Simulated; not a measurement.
# ReO4C4H4, LDA: a self-consistent calculation at fixed positions

Program: an electronic-structure code (development build), plane waves with its own PAW datasets. The cell is a known structure type with other elements put in, at an estimated volume. It was generated, and needn't be a real material.

## Input

Lengths are in Å, energies in eV and positions fractional. Keys for the starting density, mixing and convergence are left out.

```yaml
crystal:
  lattice:
    - [3.75368537, 2.96152606, 0.0]
    - [3.75368537, -2.96152606, 0.0]
    - [1.96482259, 0.0, -5.86883278]
  atoms:
    - { symbol: Re, position: [0.9956, 0.0044, 0.0] }
    - { symbol: O, position: [0.8061, 0.2007, 0.7488] }
    - { symbol: O, position: [0.7993, 0.1939, 0.2512] }
    - { symbol: C, position: [0.392, 0.414, 0.5863] }
    - { symbol: C, position: [0.586, 0.608, 0.4137] }
    - { symbol: H, position: [0.231, 0.538, 0.6679] }
    - { symbol: H, position: [0.462, 0.769, 0.3321] }
    - { symbol: H, position: [0.299541, 0.301958, 0.50174] }
    - { symbol: H, position: [0.698042, 0.700459, 0.49826] }
    - { symbol: C, position: [0.5435, 0.1941, 0.7576] }
    - { symbol: C, position: [0.8059, 0.4565, 0.2424] }
    - { symbol: O, position: [0.4096, 0.0128, 0.9029] }
    - { symbol: O, position: [0.9872, 0.5904, 0.0971] }
kpoints:
  mp_grid: { grid: [4, 4, 3], shift: [0.5, 0.5, 0.0] }
magnetization:
  spin_polarized: false
scf:
  occupations: { method: fermi_dirac, width: 0.0673 }
  lower_state_search: "off"
hamiltonian:
  pseudopotentials: { kind: paw }
  xc: lda
basis:
  ecutwfc: 420
```

## Result

- Free energy: -13855.1659 eV per cell, -1065.7820 eV per atom (its zero depends on the PAW datasets)
- Energy extrapolated to zero smearing: -13855.1280 eV per cell
- Valence electrons: 59
- k-points at the start of the run: 16
- Spin: not polarised

Electrons near each atom are the smooth valence density's integral over a sphere (radii in Å: Re 1.40, O 0.95, C 1.06, H 0.66). The spheres may overlap, only waves up to 11 Å⁻¹ are summed, and the values aren't ionic charges.

| Atom | Electrons |
|---|---|
| Re 1 | 14.32 |
| O 2 | 6.04 |
| O 3 | 6.04 |
| C 4 | 4.90 |
| C 5 | 4.90 |
| H 6 | 1.03 |
| H 7 | 1.03 |
| H 8 | 0.90 |
| H 9 | 0.90 |
| C 10 | 5.80 |
| C 11 | 5.80 |
| O 12 | 6.04 |
| O 13 | 6.04 |

Long-wave Fourier components of the smooth valence density, as its integral over the cell times exp(-iG·r), in electrons:

| h k l | d, Å | Re | Im |
|---|---|---|---|
| 0 0 1 | 5.869 | 13.2 | 0.00 |
| 0 1 0 | 4.553 | 7.21 | -10.1 |
| 1 0 0 | 4.553 | 7.21 | 10.1 |
| 0 1 1 | 4.014 | 22.0 | 8.65 |
| 1 0 1 | 4.014 | 22.0 | -8.65 |
| 1 1 1 | 3.591 | -3.97 | 0.00 |
| 1 1 0 | 3.559 | 11.2 | 0.00 |
| 0 1 -1 | 3.289 | 8.50 | -6.11 |
| 1 0 -1 | 3.289 | 8.50 | 6.11 |
| 1 -1 0 | 2.962 | -2.55 | -0.92 |
| 0 0 2 | 2.934 | 1.03 | 0.00 |
| 0 1 2 | 2.732 | 4.13 | 18.5 |
| 1 0 2 | 2.732 | 4.13 | -18.5 |
| 1 1 2 | 2.729 | 4.58 | 0.00 |

This state isn't known to be the ground state.
